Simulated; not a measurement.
# Sr2SbMnO6, PBE: a self-consistent calculation at fixed positions

Program: an electronic-structure code (development build), plane waves with its own PAW datasets. The cell is strained, with displaced atoms. It was generated, and needn't be a real material. It carries a charge of +1 e.

## Input

Lengths are in Å, energies in eV and positions fractional. Keys for the starting density, mixing and convergence are left out.

```yaml
crystal:
  lattice:
    - [-0.002282, 5.561565, -0.006144]
    - [5.561053, -0.002282, -0.000749]
    - [2.77993, 2.784111, -4.05022]
  atoms:
    - { symbol: Sr, position: [0.256503, 0.778642, 0.476997] }
    - { symbol: Sr, position: [0.785726, 0.256208, 0.480329] }
    - { symbol: Sb, position: [0.996508, 0.004672, 0.965688] }
    - { symbol: Mn, position: [0.453036, 0.477923, 0.037589] }
    - { symbol: O, position: [0.773483, 0.817975, 0.426925] }
    - { symbol: O, position: [0.22692, 0.244664, 0.520788] }
    - { symbol: O, position: [0.278559, 0.265674, 0.961725] }
    - { symbol: O, position: [0.266231, 0.807969, 0.935177] }
    - { symbol: O, position: [0.755376, 0.805917, 0.924965] }
    - { symbol: O, position: [0.775661, 0.25639, 0.924136] }
kpoints:
  mp_grid: { grid: [4, 4, 5], shift: [0.5, 0.0, 0.0] }
magnetization:
  spin_polarized: false
scf:
  occupations: { method: fermi_dirac }
  lower_state_search: "off"
hamiltonian:
  pseudopotentials: { kind: paw }
  xc: pbe
total_charge: 1
basis:
  ecutwfc: 420
```

## Result

- Free energy: -20889.5074 eV per cell, -2088.9507 eV per atom (its zero depends on the PAW datasets)
- Energy extrapolated to zero smearing: -20889.3395 eV per cell
- Valence electrons: 85
- k-points at the start of the run: 40
- Spin: not polarised

Electrons near each atom are the smooth valence density's integral over a sphere (radii in Å: Sr 1.40, Sb 1.40, Mn 1.40, O 0.95). The spheres may overlap, only waves up to 11 Å⁻¹ are summed, and the values aren't ionic charges.

| Atom | Electrons |
|---|---|
| Sr 1 | 7.99 |
| Sr 2 | 8.07 |
| Sb 3 | 14.83 |
| Mn 4 | 14.67 |
| O 5 | 5.69 |
| O 6 | 5.81 |
| O 7 | 5.63 |
| O 8 | 5.74 |
| O 9 | 5.72 |
| O 10 | 5.72 |

Long-wave Fourier components of the smooth valence density, as the integral over the cell of the density times exp(-iG·r), in electrons:

| h k l | d, Å | Re | Im |
|---|---|---|---|
| 1 0 1 | 4.588 | -3.19 | 1.64 |
| 0 1 1 | 4.584 | 0.86 | 3.73 |
| 0 1 0 | 4.583 | 5.52 | -3.20 |
| 1 0 0 | 4.579 | 1.86 | -3.29 |
| 0 0 1 | 4.047 | 18.7 | 4.23 |
| 1 -1 0 | 3.934 | 19.8 | 5.13 |
| 1 1 1 | 3.931 | 19.7 | 6.29 |
| 1 -1 1 | 2.823 | 18.5 | -1.02 |
| 1 1 2 | 2.822 | 16.9 | 3.41 |
| 1 -1 -1 | 2.819 | 17.6 | 1.93 |
| 1 1 0 | 2.817 | 17.6 | 3.68 |
| 2 0 1 | 2.781 | 17.1 | 3.08 |
| 0 2 1 | 2.780 | 18.0 | -0.41 |
| 1 0 2 | 2.429 | -6.68 | 2.35 |

This state isn't known to be the ground state. Spin polarisation was switched off, and a magnetic state may lie much lower.
